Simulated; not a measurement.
# Al8Ce2C2, a composed functional: a self-consistent calculation at fixed positions

Program: an electronic-structure code (development build), plane waves with its own PAW datasets. The cell is a slab in vacuum. It was generated, and needn't be a real material.

## Input

Lengths are in Å, energies in eV and positions fractional. Keys for the starting density, mixing and convergence are left out.

```yaml
crystal:
  lattice:
    - [7.92919, 0.0, 0.0]
    - [0.897478, -7.55482, 0.0]
    - [0.0, 0.0, 11.279873]
  atoms:
    - { symbol: Al, position: [0.389089, 0.10284, 0.057351] }
    - { symbol: Al, position: [0.635348, 0.575855, 0.007399] }
    - { symbol: Al, position: [0.705643, 0.140251, 0.196828] }
    - { symbol: Al, position: [0.442241, 0.659059, 0.233225] }
    - { symbol: Ce, position: [0.839654, 0.469757, 0.244072] }
    - { symbol: Ce, position: [0.245643, 0.778289, 0.018303] }
    - { symbol: Al, position: [0.038523, 0.124238, 0.133916] }
    - { symbol: Al, position: [0.094213, 0.762038, 0.283296] }
    - { symbol: Al, position: [0.185164, 0.417293, 0.182526] }
    - { symbol: Al, position: [0.906292, 0.812986, 0.071007] }
    - { symbol: C, position: [0.505438, 0.370959, 0.131661] }
    - { symbol: C, position: [0.597769, 0.855166, 0.121357] }
kpoints:
  mp_grid: { grid: [3, 3, 1], shift: [0.0, 0.0, 0.0] }
magnetization:
  spin_polarized: false
scf:
  occupations: { method: fermi_dirac }
  lower_state_search: "off"
hamiltonian:
  pseudopotentials: { kind: paw }
  xc:
    exchange: { pbe: { weight: 1.0, kappa: 1.215, mu: 0.1065 } }
    correlation: lda
basis:
  ecutwfc: 420
```

## Result

- Free energy: -17801.7479 eV per cell, -1483.4790 eV per atom (its zero depends on the PAW datasets)
- Energy extrapolated to zero smearing: -17801.4128 eV per cell
- Valence electrons: 56
- k-points at the start of the run: 5
- Spin: not polarised

Electrons near each atom are the smooth valence density's integral over a sphere (radii in Å: Al 1.40, Ce 1.40, C 1.06). The spheres may overlap, only waves up to 11 Å⁻¹ are summed, and the values aren't ionic charges.

| Atom | Electrons |
|---|---|
| Al 1 | 1.84 |
| Al 2 | 1.80 |
| Al 3 | 1.87 |
| Al 4 | 1.90 |
| Ce 5 | 9.40 |
| Ce 6 | 9.44 |
| Al 7 | 1.96 |
| Al 8 | 1.85 |
| Al 9 | 1.93 |
| Al 10 | 1.97 |
| C 11 | 3.35 |
| C 12 | 3.32 |

Long-wave Fourier components of the smooth valence density, as its integral over the cell times exp(-iG·r), in electrons:

| h k l | d, Å | Re | Im |
|---|---|---|---|
| 0 0 1 | 11.280 | 28.0 | -32.4 |
| 1 0 0 | 7.874 | -0.07 | -0.34 |
| 0 1 0 | 7.555 | -7.60 | 9.76 |
| 1 0 1 | 6.456 | 1.76 | -8.35 |
| 1 0 -1 | 6.456 | -10.5 | -4.10 |
| 0 1 1 | 6.277 | 2.29 | 17.3 |
| 0 1 -1 | 6.277 | 1.93 | -0.06 |
| 1 1 0 | 5.804 | 6.12 | -6.81 |
| 0 0 2 | 5.640 | -2.37 | -16.9 |
| 1 1 1 | 5.161 | 1.49 | -1.28 |
| 1 1 -1 | 5.161 | 10.8 | -2.05 |
| 1 -1 0 | 5.156 | -9.41 | -6.67 |
| 1 -1 1 | 4.689 | -7.12 | 2.89 |
| 1 -1 -1 | 4.689 | 0.05 | -7.20 |

This state isn't known to be the ground state.
